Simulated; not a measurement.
# C4GeOBNH12, r2SCAN: a self-consistent calculation at fixed positions

Program: an electronic-structure code (development build), plane waves with its own PAW datasets. The system is an isolated atom, molecule or cluster in a periodic box.

## Input

Lengths are in Å, energies in eV and positions fractional. Keys for the starting density, mixing and convergence are left out.

```yaml
crystal:
  lattice:
    - [14.143768, 0.0, 0.0]
    - [0.0, 14.73736, 0.0]
    - [0.0, 0.0, 15.224604]
  atoms:
    - { symbol: C, position: [0.494108497, 0.523292421, 0.567617592] }
    - { symbol: C, position: [0.501086908, 0.499192401, 0.472264679] }
    - { symbol: Ge, position: [0.44419575, 0.597613686, 0.405614956] }
    - { symbol: C, position: [0.596509301, 0.477071442, 0.443340275] }
    - { symbol: O, position: [0.531659091, 0.451209546, 0.617975026] }
    - { symbol: C, position: [0.62211921, 0.480576244, 0.649300112] }
    - { symbol: B, position: [0.432610871, 0.406015493, 0.456806788] }
    - { symbol: "N", position: [0.377363078, 0.337517336, 0.446283245] }
    - { symbol: H, position: [0.426671666, 0.536564129, 0.589183816] }
    - { symbol: H, position: [0.53377554, 0.587425854, 0.578177912] }
    - { symbol: H, position: [0.347469463, 0.624139949, 0.432510533] }
    - { symbol: H, position: [0.508705571, 0.682325575, 0.414882896] }
    - { symbol: H, position: [0.440916932, 0.573471882, 0.307507672] }
    - { symbol: H, position: [0.625513158, 0.426617778, 0.479393463] }
    - { symbol: H, position: [0.596763707, 0.459603167, 0.376464282] }
    - { symbol: H, position: [0.64175854, 0.539791816, 0.453180007] }
    - { symbol: H, position: [0.617379426, 0.535685619, 0.686208401] }
    - { symbol: H, position: [0.66899326, 0.49299958, 0.590904366] }
    - { symbol: H, position: [0.656188434, 0.423170285, 0.692492328] }
    - { symbol: H, position: [0.33100674, 0.317674425, 0.49415078] }
kpoints:
  mp_grid: { grid: [1, 1, 1], shift: [0.0, 0.0, 0.0] }
magnetization:
  spin_polarized: false
scf:
  occupations: { method: fermi_dirac, width: 0.0121 }
  lower_state_search: "off"
hamiltonian:
  pseudopotentials: { kind: paw }
  xc: r2scan
basis:
  ecutwfc: 500
```

## Result

- Free energy: -6609.0061 eV per cell, -330.4503 eV per atom (its zero depends on the PAW datasets)
- Energy extrapolated to zero smearing: -6609.0061 eV per cell
- Valence electrons: 56
- k-points at the start of the run: 1
- Spin: not polarised

Electrons near each atom are the smooth valence density's integral over a sphere (radii in Å: C 1.06, Ge 1.40, O 0.95, B 1.15, N 1.02, H 0.66). The spheres may overlap, only waves up to 11 Å⁻¹ are summed, and the values aren't ionic charges.

| Atom | Electrons |
|---|---|
| C 1 | 4.93 |
| C 2 | 4.54 |
| Ge 3 | 13.71 |
| C 4 | 4.85 |
| O 5 | 5.98 |
| C 6 | 4.74 |
| B 7 | 3.69 |
| N 8 | 5.29 |
| H 9 | 0.98 |
| H 10 | 0.87 |
| H 11 | 0.72 |
| H 12 | 0.69 |
| H 13 | 0.69 |
| H 14 | 0.99 |
| H 15 | 0.93 |
| H 16 | 0.84 |
| H 17 | 1.03 |
| H 18 | 0.86 |
| H 19 | 0.79 |
| H 20 | 0.91 |

Long-wave Fourier components of the smooth valence density, as its integral over the cell times exp(-iG·r), in electrons:

| h k l | d, Å | Re | Im |
|---|---|---|---|
| 0 0 1 | 15.225 | -45.5 | -3.10 |
| 0 1 0 | 14.737 | -47.0 | 0.80 |
| 1 0 0 | 14.144 | -47.3 | -1.31 |
| 0 1 1 | 10.589 | 42.4 | 0.41 |
| 0 1 -1 | 10.589 | 33.4 | -0.65 |
| 1 0 1 | 10.362 | 30.8 | 5.71 |
| 1 0 -1 | 10.362 | 46.4 | -0.50 |
| 1 1 0 | 10.205 | 40.5 | -4.02 |
| 1 -1 0 | 10.205 | 39.5 | 0.43 |
| 1 1 1 | 8.477 | -30.2 | 0.69 |
| 1 1 -1 | 8.477 | -34.2 | 2.67 |
| 1 -1 1 | 8.477 | -22.1 | -2.04 |
| 1 -1 -1 | 8.477 | -43.4 | -0.25 |
| 0 0 2 | 7.612 | 21.7 | 8.40 |

This state isn't known to be the ground state.
